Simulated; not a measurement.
# NLu, PBEsol: a self-consistent calculation at fixed positions

Program: an electronic-structure code (development build), plane waves with its own PAW datasets. The cell is a known structure type with other elements put in, at an estimated volume. It was generated, and needn't be a real material.

## Input

Lengths are in Å, energies in eV and positions fractional. Keys for the starting density, mixing and convergence are left out.

```yaml
crystal:
  lattice:
    - [0.0, 2.354665, 2.354665]
    - [2.354665, 0.0, 2.354665]
    - [2.354665, 2.354665, 0.0]
  atoms:
    - { symbol: "N", position: [0.5, 0.5, 0.5] }
    - { symbol: Lu, position: [0.0, 0.0, 0.0] }
kpoints:
  mp_grid: { grid: [7, 7, 7], shift: [0.0, 0.0, 0.0] }
magnetization:
  spin_polarized: false
scf:
  occupations: { method: fermi_dirac, width: 0.015 }
  lower_state_search: "off"
hamiltonian:
  pseudopotentials: { kind: paw }
  xc: pbesol
basis:
  ecutwfc: 420
```

## Result

- Free energy: -14993.8214 eV per cell, -7496.9107 eV per atom (its zero depends on the PAW datasets)
- Energy extrapolated to zero smearing: -14993.8212 eV per cell
- Valence electrons: 30
- k-points at the start of the run: 20
- Spin: not polarised

Electrons near each atom are the smooth valence density's integral over a sphere (radii in Å: N 1.02, Lu 1.40). The spheres may overlap, only waves up to 11 Å⁻¹ are summed, and the values aren't ionic charges.

| Atom | Electrons |
|---|---|
| N 1 | 4.90 |
| Lu 2 | 23.19 |

Long-wave Fourier components of the smooth valence density, as its integral over the cell times exp(-iG·r), in electrons:

| h k l | d, Å | Re | Im |
|---|---|---|---|
| 1 1 1 | 2.719 | 13.0 | 0.00 |
| 0 0 1 | 2.719 | 13.0 | 0.00 |
| 0 1 0 | 2.719 | 13.0 | 0.00 |
| 1 0 0 | 2.719 | 13.0 | 0.00 |
| 0 1 1 | 2.355 | 17.3 | 0.00 |
| 1 0 1 | 2.355 | 17.3 | 0.00 |
| 1 1 0 | 2.355 | 17.3 | 0.00 |
| 1 1 2 | 1.665 | 11.4 | 0.00 |
| 1 2 1 | 1.665 | 11.4 | 0.00 |
| 1 -1 0 | 1.665 | 11.4 | 0.00 |
| 2 1 1 | 1.665 | 11.4 | 0.00 |
| 0 1 -1 | 1.665 | 11.4 | 0.00 |
| 1 0 -1 | 1.665 | 11.4 | 0.00 |
| 1 2 0 | 1.420 | 6.95 | 0.00 |

This state isn't known to be the ground state.
